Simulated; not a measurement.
# Ni2Te2As2, r2SCAN: a self-consistent calculation at fixed positions

Program: an electronic-structure code (development build), plane waves with its own PAW datasets. The cell is a known structure type with other elements put in, at an estimated volume. It was generated, and needn't be a real material.

## Input

Lengths are in Å, energies in eV and positions fractional. Keys for the starting density, mixing and convergence are left out.

```yaml
crystal:
  lattice:
    - [4.095653, 0.0, 0.0]
    - [0.0, 4.095653, 0.0]
    - [0.0, 0.0, 7.078069]
  atoms:
    - { symbol: Ni, position: [0.0, 0.0, 0.0] }
    - { symbol: Ni, position: [0.5, 0.5, 0.0] }
    - { symbol: Te, position: [0.0, 0.5, 0.75] }
    - { symbol: Te, position: [0.5, 0.0, 0.25] }
    - { symbol: As, position: [0.0, 0.5, 0.357] }
    - { symbol: As, position: [0.5, 0.0, 0.643] }
kpoints:
  mp_grid: { grid: [5, 5, 3], shift: [0.5, 0.5, 0.0] }
magnetization:
  spin_polarized: false
scf:
  occupations: { method: fermi_dirac }
  lower_state_search: "off"
hamiltonian:
  pseudopotentials: { kind: paw }
  xc: r2scan
basis:
  ecutwfc: 500
```

## Result

- Free energy: -35406.3626 eV per cell, -5901.0604 eV per atom (its zero depends on the PAW datasets)
- Energy extrapolated to zero smearing: -35406.2976 eV per cell
- Valence electrons: 98
- k-points at the start of the run: 12
- Spin: not polarised

Electrons near each atom are the smooth valence density's integral over a sphere (radii in Å: Ni 1.38, Te 1.40, As 1.40). The spheres may overlap, only waves up to 11 Å⁻¹ are summed, and the values aren't ionic charges.

| Atom | Electrons |
|---|---|
| Ni 1 | 17.41 |
| Ni 2 | 17.41 |
| Te 3 | 14.12 |
| Te 4 | 14.12 |
| As 5 | 13.84 |
| As 6 | 13.84 |

Long-wave Fourier components of the smooth valence density, as its integral over the cell times exp(-iG·r), in electrons:

| h k l | d, Å | Re | Im |
|---|---|---|---|
| 0 0 1 | 7.078 | 16.9 | 0.00 |
| 0 1 1 | 3.545 | 0.00 | -3.95 |
| 0 1 -1 | 3.545 | 0.00 | 3.95 |
| 1 0 1 | 3.545 | 0.00 | 3.95 |
| 1 0 -1 | 3.545 | 0.00 | -3.95 |
| 0 0 2 | 3.539 | 3.07 | 0.00 |
| 1 1 0 | 2.896 | -10.8 | 0.00 |
| 1 -1 0 | 2.896 | -10.8 | 0.00 |
| 1 1 1 | 2.680 | 37.2 | 0.00 |
| 1 1 -1 | 2.680 | 37.2 | 0.00 |
| 1 -1 1 | 2.680 | 37.2 | 0.00 |
| 1 -1 -1 | 2.680 | 37.2 | 0.00 |
| 0 1 2 | 2.678 | 0.00 | -18.0 |
| 0 1 -2 | 2.678 | 0.00 | 18.0 |

This state isn't known to be the ground state.
